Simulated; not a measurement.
# NAuCa3, PBE: a self-consistent calculation at fixed positions

Program: an electronic-structure code (development build), plane waves with its own PAW datasets. The cell is strained, with displaced atoms. It was generated, and needn't be a real material.

## Input

Lengths are in Å, energies in eV and positions fractional. Keys for the starting density, mixing and convergence are left out.

```yaml
crystal:
  lattice:
    - [4.564151, -0.014823, -0.050876]
    - [-0.014823, 4.67418, -0.096398]
    - [-0.050876, -0.096398, 4.835345]
  atoms:
    - { symbol: "N", position: [0.522474, 0.478613, 0.497447] }
    - { symbol: Au, position: [0.080364, 0.015593, 0.046142] }
    - { symbol: Ca, position: [0.043479, 0.489204, 0.522342] }
    - { symbol: Ca, position: [0.532226, 0.982558, 0.519048] }
    - { symbol: Ca, position: [0.46686, 0.443446, 0.018774] }
kpoints:
  mp_grid: { grid: [4, 4, 4], shift: [0.5, 0.0, 0.5] }
magnetization:
  spin_polarized: false
scf:
  occupations: { method: fermi_dirac }
  lower_state_search: "off"
hamiltonian:
  pseudopotentials: { kind: paw }
  xc: pbe
basis:
  ecutwfc: 420
```

## Result

- Free energy: -18986.8934 eV per cell, -3797.3787 eV per atom (its zero depends on the PAW datasets)
- Energy extrapolated to zero smearing: -18986.8481 eV per cell
- Valence electrons: 54
- k-points at the start of the run: 32
- Spin: not polarised

Electrons near each atom are the smooth valence density's integral over a sphere (radii in Å: N 1.02, Au 1.40, Ca 1.40). The spheres may overlap, only waves up to 11 Å⁻¹ are summed, and the values aren't ionic charges.

| Atom | Electrons |
|---|---|
| N 1 | 4.85 |
| Au 2 | 17.86 |
| Ca 3 | 8.72 |
| Ca 4 | 8.65 |
| Ca 5 | 8.68 |

Long-wave Fourier components of the smooth valence density, as the integral over the cell of the density times exp(-iG·r), in electrons:

| h k l | d, Å | Re | Im |
|---|---|---|---|
| 0 0 1 | 4.831 | 2.83 | -3.50 |
| 0 1 0 | 4.671 | 3.82 | -4.46 |
| 1 0 0 | 4.563 | 1.52 | -8.87 |
| 0 1 -1 | 3.429 | 11.3 | -0.03 |
| 1 0 -1 | 3.354 | 10.6 | -5.04 |
| 0 1 1 | 3.292 | 9.66 | -6.03 |
| 1 0 1 | 3.282 | 6.82 | -9.53 |
| 1 -1 0 | 3.276 | 9.82 | -3.05 |
| 1 1 0 | 3.253 | 7.38 | -2.23 |
| 1 1 -1 | 2.755 | 21.4 | -0.19 |
| 1 -1 1 | 2.728 | 19.3 | -11.9 |
| 1 -1 -1 | 2.695 | 22.6 | -2.47 |
| 1 1 1 | 2.645 | 17.5 | -8.69 |
| 0 0 2 | 2.416 | 24.0 | -8.42 |

This state isn't known to be the ground state.
